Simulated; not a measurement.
# Ho, a composed functional: a self-consistent calculation at fixed positions

Program: an electronic-structure code (development build), plane waves with its own PAW datasets. The cell is a known structure type with other elements put in, at an estimated volume. It was generated, and needn't be a real material.

## Input

Lengths are in Å, energies in eV and positions fractional. Keys for the starting density, mixing and convergence are left out.

```yaml
crystal:
  lattice:
    - [-1.969879, 1.969879, 1.969879]
    - [1.969879, -1.969879, 1.969879]
    - [1.969879, 1.969879, -1.969879]
  atoms:
    - { symbol: Ho, position: [0.0, 0.0, 0.0], spin: 2.8 }
  symmetry: { detect: false, time_reversal: true }
kpoints:
  mp_grid: { grid: [6, 6, 6], shift: [0, 0, 0] }
magnetization:
  spin_polarized: true
scf:
  occupations: { method: gaussian, width: 0.0131 }
hamiltonian:
  pseudopotentials: { kind: paw }
  xc:
    exchange: pbe
    correlation: pbe
    exx: { coeff: 0.445, omega: 0.266 }
basis:
  ecutwfc: 420
```

## Result

- Free energy: -11320.8379 eV per cell, -11320.8379 eV per atom (its zero depends on the PAW datasets)
- Valence electrons: 21
- Spin: collinear
- Total spin moment of the cell: about 4.7 μB

Electrons near each atom are the smooth valence density's integral over a sphere (radii in Å: Ho 1.40). The spheres may overlap, only waves up to 11 Å⁻¹ are summed, and the values aren't ionic charges. The spin moments are the program's own, from other spheres that don't overlap.

| Atom | Electrons | Spin moment, μB |
|---|---|---|
| Ho 1 | 18.70 | 4.35 |

Long-wave Fourier components of the smooth valence density, as its integral over the cell times exp(-iG·r), in electrons:

| h k l | d, Å | Re | Im |
|---|---|---|---|
| 1 0 0 | 2.786 | 12.6 | 0.00 |
| 0 0 1 | 2.786 | 12.6 | 0.00 |
| 0 1 0 | 2.786 | 12.6 | 0.00 |
| 0 1 -1 | 2.786 | 12.6 | 0.00 |
| 1 0 -1 | 2.786 | 12.6 | 0.00 |
| 1 -1 0 | 2.786 | 12.6 | 0.00 |
| 1 1 -1 | 1.970 | 9.24 | 0.00 |
| 1 -1 1 | 1.970 | 9.24 | 0.00 |
| 1 -1 -1 | 1.970 | 9.25 | 0.00 |
| 1 1 0 | 1.608 | 6.76 | 0.00 |
| 0 1 1 | 1.608 | 6.75 | 0.00 |
| 0 1 -2 | 1.608 | 6.76 | 0.00 |
| 0 2 -1 | 1.608 | 6.76 | 0.00 |
| 1 0 1 | 1.608 | 6.76 | 0.00 |

This state isn't known to be the ground state. An open f shell has many self-consistent states, and a run often ends in a higher one.
